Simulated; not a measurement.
# AgBiSe2, a composed functional: a self-consistent calculation at fixed positions

Program: an electronic-structure code (development build), plane waves with its own PAW datasets. The cell is a known structure type with other elements put in, at an estimated volume. It was generated, and needn't be a real material.

## Input

Lengths are in Å, energies in eV and positions fractional. Keys for the starting density, mixing and convergence are left out.

```yaml
crystal:
  lattice:
    - [0.0, 3.790903, 3.790903]
    - [3.790903, 0.0, 3.790903]
    - [3.790903, 3.790903, 0.0]
  atoms:
    - { symbol: Ag, position: [0.75, 0.75, 0.75] }
    - { symbol: Bi, position: [0.0, 0.0, 0.0] }
    - { symbol: Se, position: [0.5, 0.5, 0.5] }
    - { symbol: Se, position: [0.25, 0.25, 0.25] }
kpoints:
  mp_grid: { grid: [3, 3, 3], shift: [0, 0, 0] }
magnetization:
  spin_polarized: false
scf:
  occupations: { method: fermi_dirac }
hamiltonian:
  pseudopotentials: { kind: paw }
  xc: { exchange: pbe, correlation: pbe, exx: { coeff: 0.095 } }
basis:
  ecutwfc: 420
```

## Result

The hybrid ran on the mesh above. Its free energy and density were then corrected to a 4×4×4 mesh, by adding the change that a PBE run showed between the two meshes.

- Free energy: -30925.7427 eV per cell, -7731.4357 eV per atom (its zero depends on the PAW datasets)
- Valence electrons: 66
- k-points at the start of the run: 4
- Spin: not polarised

Electrons near each atom are the smooth valence density's integral over a sphere (radii in Å: Ag 1.40, Bi 1.40, Se 1.40). The spheres may overlap, only waves up to 11 Å⁻¹ are summed, and the values aren't ionic charges.

| Atom | Electrons |
|---|---|
| Ag 1 | 17.83 |
| Bi 2 | 12.53 |
| Se 3 | 14.65 |
| Se 4 | 14.68 |

Long-wave Fourier components of the smooth valence density, as the integral over the cell of the density times exp(-iG·r), in electrons:

| h k l | d, Å | Re | Im |
|---|---|---|---|
| 0 0 1 | 4.377 | -2.53 | 2.33 |
| 0 1 0 | 4.377 | -2.53 | 2.33 |
| 1 0 0 | 4.377 | -2.53 | 2.33 |
| 1 1 1 | 4.377 | -2.53 | -2.33 |
| 0 1 1 | 3.791 | -4.89 | 0.00 |
| 1 0 1 | 3.791 | -4.89 | 0.00 |
| 1 1 0 | 3.791 | -4.89 | 0.00 |
| 0 1 -1 | 2.681 | 38.4 | 0.00 |
| 1 0 -1 | 2.681 | 38.4 | 0.00 |
| 1 1 2 | 2.681 | 38.4 | 0.00 |
| 1 2 1 | 2.681 | 38.4 | 0.00 |
| 1 -1 0 | 2.681 | 38.4 | 0.00 |
| 2 1 1 | 2.681 | 38.4 | 0.00 |
| 0 1 2 | 2.286 | -3.24 | -1.16 |

This state isn't known to be the ground state.
